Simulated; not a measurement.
# O4Os2, r2SCAN0: a self-consistent calculation at fixed positions

Program: an electronic-structure code (development build), plane waves with its own PAW datasets. The cell is strained, with displaced atoms. It was generated, and needn't be a real material.

## Input

Lengths are in Å, energies in eV and positions fractional. Keys for the starting density, mixing and convergence are left out.

```yaml
crystal:
  lattice:
    - [4.327293, -0.021207, -0.035762]
    - [-0.021207, 4.626415, -0.000799]
    - [-0.025292, -0.000565, 3.26703]
  atoms:
    - { symbol: O, position: [0.321147, 0.30376, 0.024531] }
    - { symbol: O, position: [0.184185, 0.799234, 0.420138] }
    - { symbol: O, position: [0.698937, 0.656758, 0.935757] }
    - { symbol: O, position: [0.790145, 0.15414, 0.492152] }
    - { symbol: Os, position: [0.019794, 0.999223, 0.96425] }
    - { symbol: Os, position: [0.479346, 0.520106, 0.534581] }
kpoints:
  mp_grid: { grid: [3, 3, 4], shift: [0, 0, 0] }
magnetization:
  spin_polarized: false
scf:
  occupations: { method: fermi_dirac, width: 0.1293 }
hamiltonian:
  pseudopotentials: { kind: paw }
  xc: r2scan0
basis:
  ecutwfc: 500
```

## Result

The hybrid ran on the mesh above. Its free energy and density were then corrected to a 4×4×6 mesh, by adding the change that an r2SCAN run showed between the two meshes.

- Free energy: -25052.8544 eV per cell, -4175.4757 eV per atom (its zero depends on the PAW datasets)
- Valence electrons: 56
- k-points at the start of the run: 19
- Spin: not polarised

Electrons near each atom are the smooth valence density's integral over a sphere (radii in Å: O 0.95, Os 1.40). The spheres may overlap, only waves up to 11 Å⁻¹ are summed, and the values aren't ionic charges.

| Atom | Electrons |
|---|---|
| O 1 | 5.86 |
| O 2 | 5.91 |
| O 3 | 5.92 |
| O 4 | 5.73 |
| Os 5 | 15.30 |
| Os 6 | 15.70 |

Long-wave Fourier components of the smooth valence density, as the integral over the cell of the density times exp(-iG·r), in electrons:

| h k l | d, Å | Re | Im |
|---|---|---|---|
| 0 1 0 | 4.626 | 0.04 | 1.61 |
| 1 0 0 | 4.327 | -0.47 | -2.42 |
| 0 0 1 | 3.267 | 0.13 | 2.88 |
| 1 -1 0 | 3.175 | 20.9 | -0.06 |
| 1 1 0 | 3.145 | 21.2 | 0.61 |
| 0 1 -1 | 2.669 | 8.99 | -0.35 |
| 0 1 1 | 2.668 | 8.04 | -3.03 |
| 1 0 -1 | 2.627 | 12.8 | 0.28 |
| 1 0 1 | 2.587 | 6.37 | -1.72 |
| 0 2 0 | 2.313 | 4.52 | -3.90 |
| 1 -1 -1 | 2.290 | 12.1 | -9.28 |
| 1 1 -1 | 2.279 | -12.5 | -2.83 |
| 1 -1 1 | 2.264 | 10.4 | 0.70 |
| 1 1 1 | 2.252 | -8.87 | -1.91 |

This state isn't known to be the ground state.
